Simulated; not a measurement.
# LaSb, a composed functional: a self-consistent calculation at fixed positions

Program: an electronic-structure code (development build), plane waves with its own PAW datasets. The cell matches entry 1537613 of the Crystallography Open Database, at 0.967 times its volume per atom.

## Input

Lengths are in Å, energies in eV and positions fractional. Keys for the starting density, mixing and convergence are left out.

```yaml
crystal:
  lattice:
    - [0.0, 3.208796, 3.208796]
    - [3.208796, 0.0, 3.208796]
    - [3.208796, 3.208796, 0.0]
  atoms:
    - { symbol: La, position: [0.0, 0.0, 0.0] }
    - { symbol: Sb, position: [0.5, 0.5, 0.5] }
kpoints:
  mp_grid: { grid: [3, 3, 3], shift: [0, 0, 0] }
magnetization:
  spin_polarized: false
scf:
  occupations: { method: fermi_dirac }
hamiltonian:
  pseudopotentials: { kind: paw }
  xc:
    exchange: pbe
    correlation: pbe
    exx: { coeff: 0.302, omega: 0.182 }
basis:
  ecutwfc: 420
```

## Result

The hybrid ran on the mesh above. Its free energy and density were then corrected to a 5×5×5 mesh, by adding the change that a PBE run showed between the two meshes.

- Free energy: -12748.1048 eV per cell, -6374.0524 eV per atom (its zero depends on the PAW datasets)
- Valence electrons: 26
- k-points at the start of the run: 4
- Spin: not polarised

Electrons near each atom are the smooth valence density's integral over a sphere (radii in Å: La 1.40, Sb 1.40). The spheres may overlap, only waves up to 11 Å⁻¹ are summed, and the values aren't ionic charges.

| Atom | Electrons |
|---|---|
| La 1 | 8.13 |
| Sb 2 | 13.32 |

Long-wave Fourier components of the smooth valence density, as its integral over the cell times exp(-iG·r), in electrons:

| h k l | d, Å | Re | Im |
|---|---|---|---|
| 0 1 0 | 3.705 | -5.13 | 0.00 |
| 1 0 0 | 3.705 | -5.13 | 0.00 |
| 0 0 1 | 3.705 | -5.13 | 0.00 |
| 1 1 1 | 3.705 | -5.13 | 0.00 |
| 0 1 1 | 3.209 | 13.8 | 0.00 |
| 1 0 1 | 3.209 | 13.8 | 0.00 |
| 1 1 0 | 3.209 | 13.8 | 0.00 |
| 1 -1 0 | 2.269 | 8.87 | 0.00 |
| 0 1 -1 | 2.269 | 8.87 | 0.00 |
| 1 0 -1 | 2.269 | 8.87 | 0.00 |
| 1 2 1 | 2.269 | 8.87 | 0.00 |
| 2 1 1 | 2.269 | 8.87 | 0.00 |
| 1 1 2 | 2.269 | 8.87 | 0.00 |
| 0 1 2 | 1.935 | -4.27 | 0.00 |

This state isn't known to be the ground state.
